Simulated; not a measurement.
# Li2PMg, r2SCAN: a self-consistent calculation at fixed positions

Program: an electronic-structure code (development build), plane waves with its own PAW datasets. The cell is a known structure type with other elements put in, then strained and with its atoms displaced. It was generated, and needn't be a real material.

## Input

Lengths are in Å, energies in eV and positions fractional. Keys for the starting density, mixing and convergence are left out.

```yaml
crystal:
  lattice:
    - [-0.102677, 3.166501, 3.144326]
    - [3.176732, -0.028343, 3.069991]
    - [3.206479, 3.121914, -0.05809]
  atoms:
    - { symbol: Li, position: [0.1137, 0.307852, 0.308987] }
    - { symbol: Li, position: [0.707875, 0.706402, 0.857089] }
    - { symbol: P, position: [0.531691, 0.430003, 0.55453] }
    - { symbol: Mg, position: [0.03011, 0.87696, 0.055162] }
kpoints:
  mp_grid: { grid: [5, 5, 5], shift: [0.5, 0.0, 0.0] }
magnetization:
  spin_polarized: false
scf:
  occupations: { method: fermi_dirac }
  lower_state_search: "off"
hamiltonian:
  pseudopotentials: { kind: paw }
  xc: r2scan
basis:
  ecutwfc: 500
```

## Result

- Free energy: -3096.0870 eV per cell, -774.0218 eV per atom (its zero depends on the PAW datasets)
- Energy extrapolated to zero smearing: -3096.0665 eV per cell
- Valence electrons: 21
- k-points at the start of the run: 63
- Spin: not polarised

Electrons near each atom are the smooth valence density's integral over a sphere (radii in Å: Li 1.40, P 1.39, Mg 1.40). The spheres may overlap, only waves up to 11 Å⁻¹ are summed, and the values aren't ionic charges.

| Atom | Electrons |
|---|---|
| Li 1 | 3.07 |
| Li 2 | 2.85 |
| P 3 | 4.38 |
| Mg 4 | 8.93 |

Long-wave Fourier components of the smooth valence density, as its integral over the cell times exp(-iG·r), in electrons:

| h k l | d, Å | Re | Im |
|---|---|---|---|
| 1 0 0 | 3.754 | 6.01 | -0.24 |
| 0 0 1 | 3.685 | 5.29 | -2.05 |
| 0 1 0 | 3.639 | 1.82 | 4.32 |
| 1 1 1 | 3.598 | 4.33 | 2.06 |
| 0 1 1 | 3.240 | 5.57 | 5.34 |
| 1 0 1 | 3.158 | 4.52 | -4.91 |
| 1 1 0 | 3.134 | 4.66 | 2.54 |
| 1 0 -1 | 2.301 | 8.25 | 3.82 |
| 1 -1 0 | 2.288 | 6.15 | -4.01 |
| 1 1 2 | 2.236 | 9.21 | -2.43 |
| 2 1 1 | 2.229 | 9.00 | 1.62 |
| 0 1 -1 | 2.220 | 5.50 | 7.13 |
| 1 2 1 | 2.208 | 6.76 | 5.15 |
| 1 -1 -1 | 1.980 | 3.99 | -4.42 |

This state isn't known to be the ground state.
